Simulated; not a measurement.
# Cs2PdB2, a composed functional: a self-consistent calculation at fixed positions

Program: an electronic-structure code (development build), plane waves with its own PAW datasets. The cell is a known structure type with other elements put in, at an estimated volume. It was generated, and needn't be a real material.

## Input

Lengths are in Å, energies in eV and positions fractional. Keys for the starting density, mixing and convergence are left out.

```yaml
crystal:
  lattice:
    - [2.829166, 4.900258, 0.0]
    - [-2.829166, 4.900258, 0.0]
    - [0.0, 0.0, 5.330318]
  atoms:
    - { symbol: Cs, position: [0.3333, 0.3334, 0.2736] }
    - { symbol: Cs, position: [0.6667, 0.6666, 0.7264] }
    - { symbol: Pd, position: [0.0, 0.0, 0.0] }
    - { symbol: B, position: [0.0, 0.0, 0.3811] }
    - { symbol: B, position: [0.0, 0.0, 0.6189] }
kpoints:
  mp_grid: { grid: [2, 2, 2], shift: [0, 0, 0] }
magnetization:
  spin_polarized: false
scf:
  occupations: { method: fermi_dirac, width: 0.029 }
hamiltonian:
  pseudopotentials: { kind: paw }
  xc: { exchange: pbe, correlation: pbe, exx: { coeff: 0.177 } }
basis:
  ecutwfc: 420
```

## Result

The hybrid ran on the mesh above. Its free energy and density were then corrected to a 4×4×4 mesh, by adding the change that a PBE run showed between the two meshes.

- Free energy: -18628.4186 eV per cell, -3725.6837 eV per atom (its zero depends on the PAW datasets)
- Valence electrons: 42
- k-points at the start of the run: 6
- Spin: not polarised

Electrons near each atom are the smooth valence density's integral over a sphere (radii in Å: Cs 1.40, Pd 1.40, B 1.15). The spheres may overlap, only waves up to 11 Å⁻¹ are summed, and the values aren't ionic charges.

| Atom | Electrons |
|---|---|
| Cs 1 | 6.70 |
| Cs 2 | 6.70 |
| Pd 3 | 17.49 |
| B 4 | 3.35 |
| B 5 | 3.35 |

Long-wave Fourier components of the smooth valence density, as its integral over the cell times exp(-iG·r), in electrons:

| h k l | d, Å | Re | Im |
|---|---|---|---|
| 0 0 1 | 5.330 | 10.2 | 0.00 |
| 0 1 0 | 4.900 | 14.3 | 0.00 |
| 1 1 0 | 4.900 | 14.3 | 0.00 |
| 1 0 0 | 4.900 | 14.3 | 0.00 |
| 0 1 1 | 3.607 | 4.10 | 0.00 |
| 0 1 -1 | 3.607 | 18.2 | 0.00 |
| 1 0 1 | 3.607 | 4.09 | 0.00 |
| 1 0 -1 | 3.607 | 18.2 | 0.00 |
| 1 1 1 | 3.607 | 18.2 | 0.00 |
| 1 1 -1 | 3.607 | 4.09 | 0.00 |
| 1 2 0 | 2.829 | 18.7 | 0.00 |
| 1 -1 0 | 2.829 | 18.7 | 0.00 |
| 2 1 0 | 2.829 | 18.7 | 0.00 |
| 0 0 2 | 2.665 | 6.48 | 0.00 |

A later search on this cell and these settings reached a state 21 meV per atom lower, so the state above isn't the ground state.
